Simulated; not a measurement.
# Sr2RuO4, r2SCAN: a self-consistent calculation at fixed positions

Program: an electronic-structure code (development build), plane waves with its own PAW datasets. The cell matches entry 1008660 of the Crystallography Open Database, at 1.001 times its volume per atom.

## Input

Lengths are in Å, energies in eV and positions fractional. Keys for the starting density, mixing and convergence are left out.

```yaml
crystal:
  lattice:
    - [0.0, 3.865037, 0.0]
    - [3.865037, 0.0, 0.0]
    - [1.932518, 1.932518, -6.360147]
  atoms:
    - { symbol: Sr, position: [0.3526, 0.3526, 0.2948] }
    - { symbol: Sr, position: [0.6474, 0.6474, 0.7052] }
    - { symbol: Ru, position: [0.0, 0.0, 0.0] }
    - { symbol: O, position: [0.5, 0.0, 0.0] }
    - { symbol: O, position: [0.0, 0.5, 0.0] }
    - { symbol: O, position: [0.1625, 0.1625, 0.675] }
    - { symbol: O, position: [0.8375, 0.8375, 0.325] }
kpoints:
  mp_grid: { grid: [5, 5, 3], shift: [0.0, 0.0, 0.0] }
magnetization:
  spin_polarized: false
scf:
  occupations: { method: fermi_dirac }
  lower_state_search: "off"
hamiltonian:
  pseudopotentials: { kind: paw }
  xc: r2scan
basis:
  ecutwfc: 500
```

## Result

- Free energy: -15281.2183 eV per cell, -2183.0312 eV per atom (its zero depends on the PAW datasets)
- Energy extrapolated to zero smearing: -15281.1507 eV per cell
- Valence electrons: 60
- k-points at the start of the run: 24
- Spin: not polarised

Electrons near each atom are the smooth valence density's integral over a sphere (radii in Å: Sr 1.40, Ru 1.40, O 0.95). The spheres may overlap, only waves up to 11 Å⁻¹ are summed, and the values aren't ionic charges.

| Atom | Electrons |
|---|---|
| Sr 1 | 8.09 |
| Sr 2 | 8.09 |
| Ru 3 | 15.90 |
| O 4 | 5.80 |
| O 5 | 5.80 |
| O 6 | 5.67 |
| O 7 | 5.67 |

Long-wave Fourier components of the smooth valence density, as its integral over the cell times exp(-iG·r), in electrons:

| h k l | d, Å | Re | Im |
|---|---|---|---|
| 0 0 1 | 6.360 | 15.6 | 0.00 |
| 0 1 1 | 3.698 | 9.45 | 0.00 |
| 1 0 1 | 3.698 | 9.45 | 0.00 |
| 0 1 0 | 3.698 | 9.45 | 0.00 |
| 1 0 0 | 3.698 | 9.45 | 0.00 |
| 0 0 2 | 3.180 | 5.22 | 0.00 |
| 0 1 2 | 2.856 | 8.40 | 0.00 |
| 0 1 -1 | 2.856 | 8.40 | 0.00 |
| 1 0 2 | 2.856 | 8.40 | 0.00 |
| 1 0 -1 | 2.856 | 8.40 | 0.00 |
| 1 1 1 | 2.733 | 17.1 | 0.00 |
| 1 -1 0 | 2.733 | 17.1 | 0.00 |
| 1 1 0 | 2.511 | -5.63 | 0.00 |
| 1 1 2 | 2.511 | -5.63 | 0.00 |

This state isn't known to be the ground state.
